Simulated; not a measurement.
# H2I3, B3LYP: a self-consistent calculation at fixed positions

Program: an electronic-structure code (development build), plane waves with its own PAW datasets. The system is an isolated atom, molecule or cluster in a periodic box.

## Input

Lengths are in Å, energies in eV and positions fractional. Keys for the starting density, mixing and convergence are left out.

```yaml
crystal:
  lattice:
    - [12.416633, 0.0, 0.0]
    - [0.0, 11.847582, 0.0]
    - [0.0, 0.0, 9.602432]
  atoms:
    - { symbol: H, position: [0.714771491, 0.365882832, 0.631179088] }
    - { symbol: I, position: [0.600225812, 0.384157737, 0.549052906] }
    - { symbol: I, position: [0.315866151, 0.428707022, 0.368820912] }
    - { symbol: H, position: [0.285228509, 0.298928314, 0.399595828] }
    - { symbol: I, position: [0.678642856, 0.701071686, 0.472872984] }
kpoints:
  mp_grid: { grid: [1, 1, 1], shift: [0, 0, 0] }
magnetization:
  spin_polarized: true
scf:
  occupations: { method: fermi_dirac }
hamiltonian:
  pseudopotentials: { kind: paw }
  xc: b3lyp
basis:
  ecutwfc: 420
```

## Result

- Free energy: -22616.4505 eV per cell, -4523.2901 eV per atom (its zero depends on the PAW datasets)
- Energy extrapolated to zero smearing: -22616.4503 eV per cell
- Valence electrons: 53
- k-points at the start of the run: 1
- Spin: collinear
- Total spin moment of the cell: about 1.0 μB

Electrons near each atom are the smooth valence density's integral over a sphere (radii in Å: H 0.66, I 1.40). The spheres may overlap, only waves up to 11 Å⁻¹ are summed, and the values aren't ionic charges. The spin moments are the program's own, from other spheres that don't overlap.

| Atom | Electrons | Spin moment, μB |
|---|---|---|
| H 1 | 0.65 | 0.00 |
| I 2 | 15.11 | 0.01 |
| I 3 | 15.15 | 0.00 |
| H 4 | 0.67 | 0.00 |
| I 5 | 14.90 | 0.79 |

Long-wave Fourier components of the smooth valence density, as its integral over the cell times exp(-iG·r), in electrons:

| h k l | d, Å | Re | Im |
|---|---|---|---|
| 1 0 0 | 12.417 | -27.4 | 9.47 |
| 0 1 0 | 11.848 | -32.8 | -3.84 |
| 0 0 1 | 9.602 | -43.2 | -9.47 |
| 1 1 0 | 8.572 | 3.59 | 6.51 |
| 1 -1 0 | 8.572 | 31.3 | -3.58 |
| 1 0 1 | 7.596 | 11.1 | -10.9 |
| 1 0 -1 | 7.596 | 34.8 | -14.5 |
| 0 1 1 | 7.460 | 26.2 | 8.13 |
| 0 1 -1 | 7.460 | 25.0 | -6.38 |
| 1 1 1 | 6.394 | 6.27 | 6.19 |
| 1 1 -1 | 6.394 | -12.2 | -9.16 |
| 1 -1 1 | 6.394 | -13.1 | -4.99 |
| 1 -1 -1 | 6.394 | -37.8 | 16.2 |
| 2 0 0 | 6.208 | -16.1 | -14.8 |

This state isn't known to be the ground state.
